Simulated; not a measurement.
# Ge2Ga2Li2, PBE: a self-consistent calculation at fixed positions

Program: an electronic-structure code (development build), plane waves with its own PAW datasets. The cell is a crystal's, with a point defect. It was generated, and needn't be a real material.

## Input

Lengths are in Å, energies in eV and positions fractional. Keys for the starting density, mixing and convergence are left out.

```yaml
crystal:
  lattice:
    - [4.136044, -0.006093, -0.006469]
    - [-2.073299, 3.573843, 0.005863]
    - [-0.01051, 0.004932, 6.718273]
  atoms:
    - { symbol: Ge, position: [0.372057, 0.649942, 0.070699] }
    - { symbol: Ga, position: [0.738875, 0.353145, 0.564646] }
    - { symbol: Ge, position: [0.337764, 0.733046, 0.393923] }
    - { symbol: Ga, position: [0.631022, 0.321149, 0.918104] }
    - { symbol: Li, position: [0.036889, 0.969331, 0.215181] }
    - { symbol: Li, position: [0.930784, 0.015656, 0.756605] }
kpoints:
  mp_grid: { grid: [5, 5, 3], shift: [0.0, 0.0, 0.0] }
magnetization:
  spin_polarized: false
scf:
  occupations: { method: fermi_dirac, width: 0.0388 }
  lower_state_search: "off"
hamiltonian:
  pseudopotentials: { kind: paw }
  xc: pbe
basis:
  ecutwfc: 420
```

## Result

- Free energy: -16565.0214 eV per cell, -2760.8369 eV per atom (its zero depends on the PAW datasets)
- Energy extrapolated to zero smearing: -16565.0180 eV per cell
- Valence electrons: 60
- k-points at the start of the run: 38
- Spin: not polarised

Electrons near each atom are the smooth valence density's integral over a sphere (radii in Å: Ge 1.40, Ga 1.40, Li 1.40). The spheres may overlap, only waves up to 11 Å⁻¹ are summed, and the values aren't ionic charges.

| Atom | Electrons |
|---|---|
| Ge 1 | 13.30 |
| Ga 2 | 12.19 |
| Ge 3 | 13.26 |
| Ga 4 | 12.25 |
| Li 5 | 3.03 |
| Li 6 | 2.87 |

Long-wave Fourier components of the smooth valence density, as the integral over the cell of the density times exp(-iG·r), in electrons:

| h k l | d, Å | Re | Im |
|---|---|---|---|
| 0 0 1 | 6.718 | 1.58 | -2.81 |
| 1 -1 0 | 3.584 | -17.8 | 1.40 |
| 1 0 0 | 3.575 | -16.6 | 0.88 |
| 0 1 0 | 3.571 | -13.6 | 2.51 |
| 0 0 2 | 3.359 | 16.8 | 2.64 |
| 1 -1 -1 | 3.167 | -4.38 | 0.98 |
| 1 0 -1 | 3.158 | 10.1 | -5.16 |
| 1 -1 1 | 3.157 | 21.4 | 3.08 |
| 0 1 1 | 3.155 | 14.9 | -1.94 |
| 1 0 1 | 3.153 | -23.2 | 0.25 |
| 0 1 -1 | 3.151 | -19.6 | 0.08 |
| 1 -1 -2 | 2.455 | -14.6 | 2.93 |
| 1 0 -2 | 2.450 | -13.7 | 7.12 |
| 0 1 2 | 2.449 | -12.7 | 1.13 |

This state isn't known to be the ground state.
